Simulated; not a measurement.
# Sn2Pd4Er2, PBE +U: a self-consistent calculation at fixed positions

Program: an electronic-structure code (development build), plane waves with its own PAW datasets. The cell is a known structure type with other elements put in, at an estimated volume. It was generated, and needn't be a real material.

## Input

Lengths are in Å, energies in eV and positions fractional. Keys for the starting density, mixing and convergence are left out.

```yaml
crystal:
  lattice:
    - [3.37455518, 3.37455518, 6.74911037]
    - [-3.37455518, 3.37455518, 0.0]
    - [3.37455518, 3.37455518, 0.0]
  atoms:
    - { symbol: Sn, position: [0.0, 0.0, 0.0] }
    - { symbol: Sn, position: [0.5, 0.5, 0.0] }
    - { symbol: Pd, position: [0.25, 0.0, 0.25] }
    - { symbol: Pd, position: [0.75, 0.5, 0.25] }
    - { symbol: Pd, position: [0.25, 0.5, 0.75] }
    - { symbol: Pd, position: [0.75, 0.0, 0.75] }
    - { symbol: Er, position: [0.0, 0.5, 0.5] }
    - { symbol: Er, position: [0.5, 0.0, 0.5] }
kpoints:
  mp_grid: { grid: [3, 4, 5], shift: [0.5, 0.0, 0.0] }
magnetization:
  spin_polarized: true
scf:
  occupations: { method: methfessel_paxton, width: 0.0771 }
hamiltonian:
  pseudopotentials: { kind: paw }
  xc: pbe
  hubbard:
    projectors: all-electron-ortho-atomic
    sites: [{ species: Er, l: f, u_eff: 6.62 }]
basis:
  ecutwfc: 420
```

## Result

- Free energy: -64119.4883 eV per cell, -8014.9360 eV per atom (its zero depends on the PAW datasets)
- Energy extrapolated to zero smearing: -64119.4882 eV per cell
- Valence electrons: 144
- k-points at the start of the run: 31 (the crystal's symmetry wasn't imposed)
- Spin: collinear
- Total spin moment of the cell: about 6.3 μB

Electrons near each atom are the smooth valence density's integral over a sphere (radii in Å: Sn 1.40, Pd 1.40, Er 1.40). The spheres may overlap, only waves up to 11 Å⁻¹ are summed, and the values aren't ionic charges. The spin moments are the program's own, from other spheres that don't overlap.

| Atom | Electrons | Spin moment, μB |
|---|---|---|
| Sn 1 | 12.29 | 0.01 |
| Sn 2 | 12.29 | 0.01 |
| Pd 3 | 17.33 | 0.02 |
| Pd 4 | 17.33 | 0.02 |
| Pd 5 | 17.33 | 0.02 |
| Pd 6 | 17.33 | 0.02 |
| Er 7 | 19.89 | 3.04 |
| Er 8 | 19.89 | 3.04 |

Long-wave Fourier components of the smooth valence density, as its integral over the cell times exp(-iG·r), in electrons:

| h k l | d, Å | Re | Im |
|---|---|---|---|
| 0 0 1 | 3.897 | -13.5 | 0.00 |
| 1 1 0 | 3.897 | -13.5 | 0.00 |
| 1 -1 0 | 3.897 | -13.5 | 0.00 |
| 2 0 1 | 3.897 | -13.5 | 0.00 |
| 2 0 0 | 3.375 | -2.13 | 0.00 |
| 1 1 1 | 3.375 | -2.12 | 0.00 |
| 1 -1 1 | 3.375 | -2.12 | 0.00 |
| 1 1 -1 | 2.386 | 74.3 | 0.00 |
| 1 -1 -1 | 2.386 | 74.3 | 0.00 |
| 3 1 1 | 2.386 | 74.3 | 0.00 |
| 3 -1 1 | 2.386 | 74.3 | 0.00 |
| 0 2 0 | 2.386 | 74.3 | 0.00 |
| 2 0 2 | 2.386 | 74.3 | 0.00 |
| 2 0 -1 | 2.035 | -9.88 | 0.00 |

This state isn't known to be the ground state. An open f shell has many self-consistent states, and a run often ends in a higher one.
